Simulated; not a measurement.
# PtCdC6N6, a composed functional: a self-consistent calculation at fixed positions

Program: an electronic-structure code (development build), plane waves with its own PAW datasets. The cell is strained, with displaced atoms. It was generated, and needn't be a real material.

## Input

Lengths are in Å, energies in eV and positions fractional. Keys for the starting density, mixing and convergence are left out.

```yaml
crystal:
  lattice:
    - [-0.01814274, 5.61760408, 5.63547826]
    - [5.62738264, -0.02110198, 5.6384375]
    - [5.61134803, 5.6045287, -0.00506737]
  atoms:
    - { symbol: Pt, position: [0.01549109, 0.99458168, 0.98853312] }
    - { symbol: Cd, position: [0.48343662, 0.50865487, 0.50685637] }
    - { symbol: C, position: [0.80959231, 0.19113828, 0.81053584] }
    - { symbol: C, position: [0.82308664, 0.20605027, 0.17373729] }
    - { symbol: C, position: [0.18299552, 0.80053515, 0.19409827] }
    - { symbol: C, position: [0.1888544, 0.78528115, 0.83648625] }
    - { symbol: C, position: [0.81783528, 0.82087715, 0.18883303] }
    - { symbol: C, position: [0.17160549, 0.18416883, 0.81987912] }
    - { symbol: "N", position: [0.70228532, 0.30770283, 0.69524655] }
    - { symbol: "N", position: [0.7246861, 0.28013316, 0.29080484] }
    - { symbol: "N", position: [0.27037058, 0.7202918, 0.30720178] }
    - { symbol: "N", position: [0.29655549, 0.7036797, 0.71348763] }
    - { symbol: "N", position: [0.72052726, 0.73248282, 0.27409921] }
    - { symbol: "N", position: [0.30211528, 0.29145961, 0.69693127] }
kpoints:
  mp_grid: { grid: [3, 3, 3], shift: [0.0, 0.5, 0.5] }
magnetization:
  spin_polarized: false
scf:
  occupations: { method: fermi_dirac, width: 0.034 }
  lower_state_search: "off"
hamiltonian:
  pseudopotentials: { kind: paw }
  xc: { exchange: pbe, correlation: pbe }
basis:
  ecutwfc: 420
```

## Result

- Free energy: -24578.4106 eV per cell, -1755.6008 eV per atom (its zero depends on the PAW datasets)
- Energy extrapolated to zero smearing: -24578.4106 eV per cell
- Valence electrons: 92
- k-points at the start of the run: 14
- Spin: not polarised

Electrons near each atom are the smooth valence density's integral over a sphere (radii in Å: Pt 1.40, Cd 1.40, C 1.06, N 1.02). The spheres may overlap, only waves up to 11 Å⁻¹ are summed, and the values aren't ionic charges.

| Atom | Electrons |
|---|---|
| Pt 1 | 17.39 |
| Cd 2 | 18.59 |
| C 3 | 4.20 |
| C 4 | 4.83 |
| C 5 | 4.66 |
| C 6 | 4.61 |
| C 7 | 5.09 |
| C 8 | 4.07 |
| N 9 | 5.07 |
| N 10 | 5.46 |
| N 11 | 5.34 |
| N 12 | 5.30 |
| N 13 | 5.58 |
| N 14 | 4.89 |

Long-wave Fourier components of the smooth valence density, as its integral over the cell times exp(-iG·r), in electrons:

| h k l | d, Å | Re | Im |
|---|---|---|---|
| 0 1 0 | 6.516 | -1.57 | 1.80 |
| 1 0 0 | 6.512 | 0.10 | -3.14 |
| 0 0 1 | 6.492 | -1.19 | 1.50 |
| 1 1 1 | 6.484 | -0.69 | 0.20 |
| 1 1 0 | 5.639 | 51.4 | 1.11 |
| 0 1 1 | 5.628 | 50.8 | -1.28 |
| 1 0 1 | 5.622 | 51.4 | -0.94 |
| 1 -1 0 | 3.990 | 19.4 | 0.94 |
| 1 0 -1 | 3.985 | 20.7 | 2.36 |
| 0 1 -1 | 3.984 | 20.5 | 1.69 |
| 1 2 1 | 3.983 | 19.6 | 0.36 |
| 2 1 1 | 3.978 | 20.8 | -0.58 |
| 1 1 2 | 3.965 | 21.1 | 1.18 |
| 1 2 0 | 3.402 | -5.65 | -1.03 |

This state isn't known to be the ground state.
